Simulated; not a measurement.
# GdZn5, r2SCAN: a self-consistent calculation at fixed positions

Program: an electronic-structure code (development build), plane waves with its own PAW datasets. The cell is strained, with displaced atoms. It was generated, and needn't be a real material.

## Input

Lengths are in Å, energies in eV and positions fractional. Keys for the starting density, mixing and convergence are left out.

```yaml
crystal:
  lattice:
    - [2.704553, 4.696357, -0.075773]
    - [-2.842627, 4.776075, -0.0831]
    - [0.005737, -0.071823, 4.212348]
  atoms:
    - { symbol: Gd, position: [0.997364, 0.988334, 0.015871] }
    - { symbol: Zn, position: [0.511733, 0.474747, 0.490312] }
    - { symbol: Zn, position: [0.483007, 0.008381, 0.500325] }
    - { symbol: Zn, position: [0.995957, 0.507764, 0.502551] }
    - { symbol: Zn, position: [0.344609, 0.32992, 0.97294] }
    - { symbol: Zn, position: [0.658028, 0.671752, 0.004633] }
kpoints:
  mp_grid: { grid: [4, 4, 4], shift: [0.0, 0.5, 0.0] }
magnetization:
  spin_polarized: false
scf:
  occupations: { method: fermi_dirac }
  lower_state_search: standard
hamiltonian:
  pseudopotentials: { kind: paw }
  xc: r2scan
basis:
  ecutwfc: 500
```

## Result

- Free energy: -25968.4251 eV per cell, -4328.0709 eV per atom (its zero depends on the PAW datasets)
- Energy extrapolated to zero smearing: -25968.3487 eV per cell
- Valence electrons: 78
- k-points at the start of the run: 32
- Spin: not polarised

Electrons near each atom are the smooth valence density's integral over a sphere (radii in Å: Gd 1.40, Zn 1.40). The spheres may overlap, only waves up to 11 Å⁻¹ are summed, and the values aren't ionic charges.

| Atom | Electrons |
|---|---|
| Gd 1 | 15.74 |
| Zn 2 | 11.36 |
| Zn 3 | 11.34 |
| Zn 4 | 11.32 |
| Zn 5 | 11.40 |
| Zn 6 | 11.35 |

Long-wave Fourier components of the smooth valence density, as its integral over the cell times exp(-iG·r), in electrons:

| h k l | d, Å | Re | Im |
|---|---|---|---|
| 0 1 0 | 4.846 | -5.87 | -0.57 |
| 1 1 0 | 4.733 | -5.90 | 1.95 |
| 1 0 0 | 4.726 | -7.47 | 0.26 |
| 0 0 1 | 4.210 | 3.12 | -0.36 |
| 0 1 -1 | 3.209 | 9.85 | 3.68 |
| 1 1 -1 | 3.200 | 13.0 | 2.88 |
| 1 0 -1 | 3.168 | 8.50 | 1.56 |
| 0 1 1 | 3.149 | 12.7 | 1.09 |
| 1 0 1 | 3.120 | 11.3 | -0.69 |
| 1 1 1 | 3.094 | 9.92 | -1.79 |
| 1 2 0 | 2.777 | 17.9 | -1.27 |
| 1 -1 0 | 2.773 | 17.6 | -4.36 |
| 2 1 0 | 2.709 | 17.2 | 1.84 |
| 0 2 0 | 2.423 | 22.1 | 2.13 |

This state isn't known to be the ground state.
